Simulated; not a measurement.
# Ir2O4Mn3ZnN, a composed functional +U: a self-consistent calculation at fixed positions

Program: an electronic-structure code (development build), plane waves with its own PAW datasets. The cell is a stack of two films. It was generated, and needn't be a real material.

## Input

Lengths are in Å, energies in eV and positions fractional. Keys for the starting density, mixing and convergence are left out.

```yaml
crystal:
  lattice:
    - [3.400758, 0.035903, 0.030025]
    - [0.051028, 4.783137, -0.021477]
    - [0.065731, -0.03308, 7.771816]
  atoms:
    - { symbol: Ir, position: [0.636635, 0.788649, 0.114863] }
    - { symbol: Ir, position: [0.134049, 0.301211, 0.348519] }
    - { symbol: O, position: [0.65683, 0.108242, 0.246233] }
    - { symbol: O, position: [0.088199, 0.983794, 0.037463] }
    - { symbol: O, position: [0.643848, 0.500929, 0.438859] }
    - { symbol: O, position: [0.145941, 0.57809, 0.226646] }
    - { symbol: Mn, position: [0.291903, 0.181017, 0.63859] }
    - { symbol: Mn, position: [0.758108, 0.942806, 0.814709] }
    - { symbol: Mn, position: [0.824544, 0.430015, 0.85504] }
    - { symbol: Zn, position: [0.227214, 0.687795, 0.636135] }
    - { symbol: "N", position: [0.788398, 0.225524, 0.60839] }
kpoints:
  mp_grid: { grid: [5, 4, 3], shift: [0.0, 0.5, 0.5] }
magnetization:
  spin_polarized: false
scf:
  occupations: { method: cold, width: 0.0324 }
  lower_state_search: "off"
hamiltonian:
  pseudopotentials: { kind: paw }
  xc: { exchange: { pbe: 0.82, b88: 0.18 }, correlation: pbesol }
  hubbard:
    projectors: atomic
    sites: [{ species: Mn, l: d, u: 2.81, j: 0.5 }]
basis:
  ecutwfc: 420
```

## Result

- Free energy: -41593.3402 eV per cell, -3781.2127 eV per atom (its zero depends on the PAW datasets)
- Energy extrapolated to zero smearing: -41593.3401 eV per cell
- Valence electrons: 120
- k-points at the start of the run: 30
- Spin: not polarised

Electrons near each atom are the smooth valence density's integral over a sphere (radii in Å: Ir 1.40, O 0.95, Mn 1.40, Zn 1.40, N 1.02). The spheres may overlap, only waves up to 11 Å⁻¹ are summed, and the values aren't ionic charges.

| Atom | Electrons |
|---|---|
| Ir 1 | 16.47 |
| Ir 2 | 17.05 |
| O 3 | 5.77 |
| O 4 | 5.66 |
| O 5 | 5.65 |
| O 6 | 5.98 |
| Mn 7 | 16.33 |
| Mn 8 | 15.02 |
| Mn 9 | 14.51 |
| Zn 10 | 11.52 |
| N 11 | 5.14 |

Eigenvalues of the Hubbard occupation matrices (for one spin):

- Mn 7 3d: 0.59 0.61 0.68 0.71 0.78
- Mn 8 3d: 0.49 0.59 0.65 0.70 0.81
- Mn 9 3d: 0.32 0.48 0.70 0.77 0.88

Long-wave Fourier components of the smooth valence density, as its integral over the cell times exp(-iG·r), in electrons:

| h k l | d, Å | Re | Im |
|---|---|---|---|
| 0 0 1 | 7.771 | -2.00 | 8.58 |
| 0 1 0 | 4.782 | 1.02 | -7.22 |
| 0 1 -1 | 4.089 | 7.96 | 13.7 |
| 0 1 1 | 4.056 | 11.8 | 25.0 |
| 0 0 2 | 3.885 | -17.7 | -5.88 |
| 1 0 0 | 3.400 | 6.17 | 6.50 |
| 1 0 1 | 3.135 | -3.95 | 26.4 |
| 1 0 -1 | 3.095 | 6.24 | 21.2 |
| 0 1 -2 | 3.029 | -17.9 | 17.1 |
| 0 1 2 | 3.002 | 13.4 | -9.15 |
| 1 1 0 | 2.799 | -13.8 | -3.03 |
| 1 -1 0 | 2.743 | 1.19 | 12.0 |
| 1 1 1 | 2.641 | -3.35 | 4.16 |
| 1 1 -1 | 2.626 | -0.45 | -9.48 |

This state isn't known to be the ground state.
